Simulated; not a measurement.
# Zn2Te2N4H8, r2SCAN: a self-consistent calculation at fixed positions

Program: an electronic-structure code (development build), plane waves with its own PAW datasets. The cell is disordered. It was generated, and needn't be a real material.

## Input

Lengths are in Å, energies in eV and positions fractional. Keys for the starting density, mixing and convergence are left out.

```yaml
crystal:
  lattice:
    - [6.221857, -0.207439, 0.108888]
    - [-0.022021, 5.449319, -0.073318]
    - [-1.354511, -0.469361, 6.8288]
  atoms:
    - { symbol: Zn, position: [0.531188, 0.567139, 0.501751] }
    - { symbol: Zn, position: [0.88607, 0.945037, 0.103905] }
    - { symbol: Te, position: [0.232606, 0.683573, 0.84735] }
    - { symbol: Te, position: [0.004282, 0.483385, 0.367739] }
    - { symbol: "N", position: [0.536637, 0.210393, 0.937596] }
    - { symbol: "N", position: [0.298619, 0.212687, 0.162198] }
    - { symbol: H, position: [0.633754, 0.596864, 0.964394] }
    - { symbol: H, position: [0.492041, 0.536153, 0.143182] }
    - { symbol: H, position: [0.853366, 0.377751, 0.664928] }
    - { symbol: H, position: [0.266371, 0.97233, 0.378879] }
    - { symbol: "N", position: [0.888437, 0.388173, 0.950627] }
    - { symbol: "N", position: [0.847659, 0.925831, 0.677205] }
    - { symbol: H, position: [0.70494, 0.166493, 0.451059] }
    - { symbol: H, position: [0.600319, 0.876218, 0.818165] }
    - { symbol: H, position: [0.982834, 0.036413, 0.457483] }
    - { symbol: H, position: [0.631889, 0.195745, 0.674713] }
kpoints:
  mp_grid: { grid: [3, 4, 3], shift: [0.0, 0.0, 0.5] }
magnetization:
  spin_polarized: false
scf:
  occupations: { method: methfessel_paxton, width: 0.0108 }
  lower_state_search: "off"
hamiltonian:
  pseudopotentials: { kind: paw }
  xc: r2scan
basis:
  ecutwfc: 500
```

## Result

- Free energy: -22274.9342 eV per cell, -1392.1834 eV per atom (its zero depends on the PAW datasets)
- Energy extrapolated to zero smearing: -22274.9342 eV per cell
- Valence electrons: 84
- k-points at the start of the run: 19
- Spin: not polarised

Electrons near each atom are the smooth valence density's integral over a sphere (radii in Å: Zn 1.40, Te 1.40, N 1.02, H 0.66). The spheres may overlap, only waves up to 11 Å⁻¹ are summed, and the values aren't ionic charges.

| Atom | Electrons |
|---|---|
| Zn 1 | 10.65 |
| Zn 2 | 10.59 |
| Te 3 | 13.72 |
| Te 4 | 13.80 |
| N 5 | 4.15 |
| N 6 | 4.13 |
| H 7 | 0.44 |
| H 8 | 0.45 |
| H 9 | 0.44 |
| H 10 | 0.44 |
| N 11 | 4.19 |
| N 12 | 4.21 |
| H 13 | 0.43 |
| H 14 | 0.44 |
| H 15 | 0.44 |
| H 16 | 0.42 |

Long-wave Fourier components of the smooth valence density, as its integral over the cell times exp(-iG·r), in electrons:

| h k l | d, Å | Re | Im |
|---|---|---|---|
| 0 0 1 | 6.844 | 4.00 | -1.23 |
| 1 0 0 | 6.122 | 11.4 | 0.95 |
| 0 1 0 | 5.425 | -14.5 | 8.05 |
| 1 0 -1 | 5.030 | -0.24 | 6.52 |
| 0 1 -1 | 4.445 | 26.3 | -2.32 |
| 1 0 1 | 4.205 | 7.94 | -13.3 |
| 1 -1 0 | 4.170 | -3.48 | 6.98 |
| 0 1 1 | 4.081 | 5.85 | -0.51 |
| 1 1 0 | 3.958 | 8.46 | 10.4 |
| 1 1 -1 | 3.728 | 8.58 | -2.24 |
| 1 -1 -1 | 3.650 | -1.88 | 5.67 |
| 1 -1 1 | 3.479 | -6.01 | -11.0 |
| 0 0 2 | 3.422 | 8.82 | 10.1 |
| 1 0 -2 | 3.244 | -21.5 | 5.45 |

This state isn't known to be the ground state.
